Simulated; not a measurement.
# Br2N2Hf2, a composed functional: a self-consistent calculation at fixed positions

Program: an electronic-structure code (development build), plane waves with its own PAW datasets. The cell is a slab in vacuum. It was generated, and needn't be a real material.

## Input

Lengths are in Å, energies in eV and positions fractional. Keys for the starting density, mixing and convergence are left out.

```yaml
crystal:
  lattice:
    - [4.181533, 0.0, 0.0]
    - [-0.009361, -9.567701, 0.0]
    - [0.0, 0.0, 19.28937304]
  atoms:
    - { symbol: Br, position: [0.259448, 0.2549, 0.51455779] }
    - { symbol: Br, position: [0.735337, 0.617151, 0.48624363] }
    - { symbol: "N", position: [0.259803, 0.935517, 0.45122626] }
    - { symbol: "N", position: [0.725521, 0.92934, 0.55416322] }
    - { symbol: Hf, position: [0.222009, 0.974131, 0.55934286] }
    - { symbol: Hf, position: [0.753645, 0.885245, 0.44065714] }
kpoints:
  mp_grid: { grid: [4, 2, 1], shift: [0.5, 0.5, 0.0] }
magnetization:
  spin_polarized: false
scf:
  occupations: { method: fermi_dirac }
  lower_state_search: "off"
hamiltonian:
  pseudopotentials: { kind: paw }
  xc:
    exchange: { pbe: { weight: 1.0, kappa: 0.625, mu: 0.1696 } }
    correlation: pbe
efield:
  axis: 3
  dipole_correction: true
basis:
  ecutwfc: 420
```

## Result

- Free energy: -37565.4633 eV per cell, -6260.9105 eV per atom (its zero depends on the PAW datasets)
- Energy extrapolated to zero smearing: -37565.4631 eV per cell
- Valence electrons: 76
- k-points at the start of the run: 4
- Spin: not polarised

Electrons near each atom are the smooth valence density's integral over a sphere (radii in Å: Br 1.40, N 1.02, Hf 1.40). The spheres may overlap, only waves up to 11 Å⁻¹ are summed, and the values aren't ionic charges.

| Atom | Electrons |
|---|---|
| Br 1 | 5.98 |
| Br 2 | 6.00 |
| N 3 | 4.85 |
| N 4 | 4.82 |
| Hf 5 | 24.00 |
| Hf 6 | 23.93 |

Long-wave Fourier components of the smooth valence density, as the integral over the cell of the density times exp(-iG·r), in electrons:

| h k l | d, Å | Re | Im |
|---|---|---|---|
| 0 0 1 | 19.289 | -71.0 | 0.21 |
| 0 0 2 | 9.645 | 57.2 | -0.35 |
| 0 1 0 | 9.568 | 46.4 | 21.9 |
| 0 1 1 | 8.571 | -37.5 | -17.6 |
| 0 1 -1 | 8.571 | -47.9 | -22.8 |
| 0 1 2 | 6.792 | 23.0 | 10.7 |
| 0 1 -2 | 6.792 | 41.9 | 20.1 |
| 0 0 3 | 6.430 | -37.4 | 0.36 |
| 0 1 3 | 5.337 | -5.86 | -2.69 |
| 0 1 -3 | 5.337 | -30.1 | -14.5 |
| 0 0 4 | 4.822 | 15.6 | -0.25 |
| 0 2 0 | 4.784 | 24.3 | 30.0 |
| 0 2 1 | 4.643 | -17.8 | -21.8 |
| 0 2 -1 | 4.643 | -26.8 | -33.4 |

This state isn't known to be the ground state.
